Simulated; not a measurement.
# PbTiO3, a composed functional: a self-consistent calculation at fixed positions

Program: an electronic-structure code (development build), plane waves with its own PAW datasets. The cell matches entry 2107532 of the Crystallography Open Database, at 1.008 times its volume per atom.

## Input

Lengths are in Å, energies in eV and positions fractional. Keys for the starting density, mixing and convergence are left out.

```yaml
crystal:
  lattice:
    - [3.978652, 0.0, 0.0]
    - [0.0, 3.978652, 0.0]
    - [0.0, 0.0, 3.978652]
  atoms:
    - { symbol: Pb, position: [0.0, 0.0, 0.0] }
    - { symbol: Ti, position: [0.5, 0.5, 0.5], spin: 1.0 }
    - { symbol: O, position: [0.0, 0.5, 0.5] }
    - { symbol: O, position: [0.5, 0.0, 0.5] }
    - { symbol: O, position: [0.5, 0.5, 0.0] }
kpoints:
  mp_grid: { grid: [3, 3, 3], shift: [0, 0, 0] }
magnetization:
  spin_polarized: true
scf:
  occupations: { method: fermi_dirac }
hamiltonian:
  pseudopotentials: { kind: paw }
  xc: { exchange: pbesol, correlation: pbesol, exx: { coeff: 0.237 } }
basis:
  ecutwfc: 420
```

## Result

The hybrid ran on the mesh above. Its free energy and density were then corrected to a 5×5×5 mesh, by adding the change that a PBEsol run showed between the two meshes.

- Free energy: -15967.6410 eV per cell, -3193.5282 eV per atom (its zero depends on the PAW datasets)
- Valence electrons: 44
- k-points at the start of the run: 4
- Spin: collinear, with every site's spin moment under 0.01 μB

Electrons near each atom are the smooth valence density's integral over a sphere (radii in Å: Pb 1.40, Ti 1.40, O 0.95). The spheres may overlap, only waves up to 11 Å⁻¹ are summed, and the values aren't ionic charges.

| Atom | Electrons |
|---|---|
| Pb 1 | 11.72 |
| Ti 2 | 11.66 |
| O 3 | 5.70 |
| O 4 | 5.70 |
| O 5 | 5.70 |

Long-wave Fourier components of the smooth valence density, as its integral over the cell times exp(-iG·r), in electrons:

| h k l | d, Å | Re | Im |
|---|---|---|---|
| 0 0 1 | 3.979 | -4.31 | 0.00 |
| 0 1 0 | 3.979 | -4.31 | 0.00 |
| 1 0 0 | 3.979 | -4.31 | 0.00 |
| 0 1 1 | 2.813 | 9.32 | 0.00 |
| 0 1 -1 | 2.813 | 9.32 | 0.00 |
| 1 0 1 | 2.813 | 9.32 | 0.00 |
| 1 0 -1 | 2.813 | 9.32 | 0.00 |
| 1 1 0 | 2.813 | 9.32 | 0.00 |
| 1 -1 0 | 2.813 | 9.32 | 0.00 |
| 1 1 1 | 2.297 | 10.6 | 0.00 |
| 1 1 -1 | 2.297 | 10.6 | 0.00 |
| 1 -1 1 | 2.297 | 10.6 | 0.00 |
| 1 -1 -1 | 2.297 | 10.6 | 0.00 |
| 0 0 2 | 1.989 | 17.9 | 0.00 |

This state isn't known to be the ground state.
